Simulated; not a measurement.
# Cs2H4Tb, PBE: a self-consistent calculation at fixed positions

Program: an electronic-structure code (development build), plane waves with its own PAW datasets. The cell is a known structure type with other elements put in, at an estimated volume. It was generated, and needn't be a real material.

## Input

Lengths are in Å, energies in eV and positions fractional. Keys for the starting density, mixing and convergence are left out.

```yaml
crystal:
  lattice:
    - [0.0, 4.406578, 0.0]
    - [4.406578, 0.0, 0.0]
    - [2.203289, 2.203289, -7.521882]
  atoms:
    - { symbol: Cs, position: [0.358, 0.358, 0.284] }
    - { symbol: Cs, position: [0.642, 0.642, 0.716] }
    - { symbol: H, position: [0.5, 0.0, 0.0] }
    - { symbol: H, position: [0.0, 0.5, 0.0] }
    - { symbol: Tb, position: [0.0, 0.0, 0.0] }
    - { symbol: H, position: [0.137, 0.137, 0.726] }
    - { symbol: H, position: [0.863, 0.863, 0.274] }
kpoints:
  mp_grid: { grid: [4, 4, 3], shift: [0.5, 0.5, 0.5] }
magnetization:
  spin_polarized: false
scf:
  occupations: { method: cold, width: 0.2387 }
  lower_state_search: "off"
hamiltonian:
  pseudopotentials: { kind: paw }
  xc: pbe
basis:
  ecutwfc: 420
```

## Result

- Free energy: -21344.7058 eV per cell, -3049.2437 eV per atom (its zero depends on the PAW datasets)
- Energy extrapolated to zero smearing: -21344.6020 eV per cell
- Valence electrons: 41
- k-points at the start of the run: 16
- Spin: not polarised

Electrons near each atom are the smooth valence density's integral over a sphere (radii in Å: Cs 1.40, H 0.66, Tb 1.40). The spheres may overlap, only waves up to 11 Å⁻¹ are summed, and the values aren't ionic charges.

| Atom | Electrons |
|---|---|
| Cs 1 | 6.71 |
| Cs 2 | 6.71 |
| H 3 | 0.68 |
| H 4 | 0.68 |
| Tb 5 | 16.99 |
| H 6 | 0.66 |
| H 7 | 0.66 |

Long-wave Fourier components of the smooth valence density, as its integral over the cell times exp(-iG·r), in electrons:

| h k l | d, Å | Re | Im |
|---|---|---|---|
| 0 0 1 | 7.522 | 15.8 | 0.00 |
| 0 1 0 | 4.229 | 9.44 | 0.00 |
| 0 1 1 | 4.229 | 9.44 | 0.00 |
| 1 0 0 | 4.229 | 9.44 | 0.00 |
| 1 0 1 | 4.229 | 9.44 | 0.00 |
| 0 0 2 | 3.761 | 5.61 | 0.00 |
| 0 1 2 | 3.310 | 17.4 | 0.00 |
| 0 1 -1 | 3.310 | 17.4 | 0.00 |
| 1 0 2 | 3.310 | 17.4 | 0.00 |
| 1 0 -1 | 3.310 | 17.4 | 0.00 |
| 1 1 1 | 3.116 | 18.6 | 0.00 |
| 1 -1 0 | 3.116 | 18.6 | 0.00 |
| 1 1 0 | 2.879 | 8.29 | 0.00 |
| 1 1 2 | 2.879 | 8.29 | 0.00 |

This state isn't known to be the ground state.
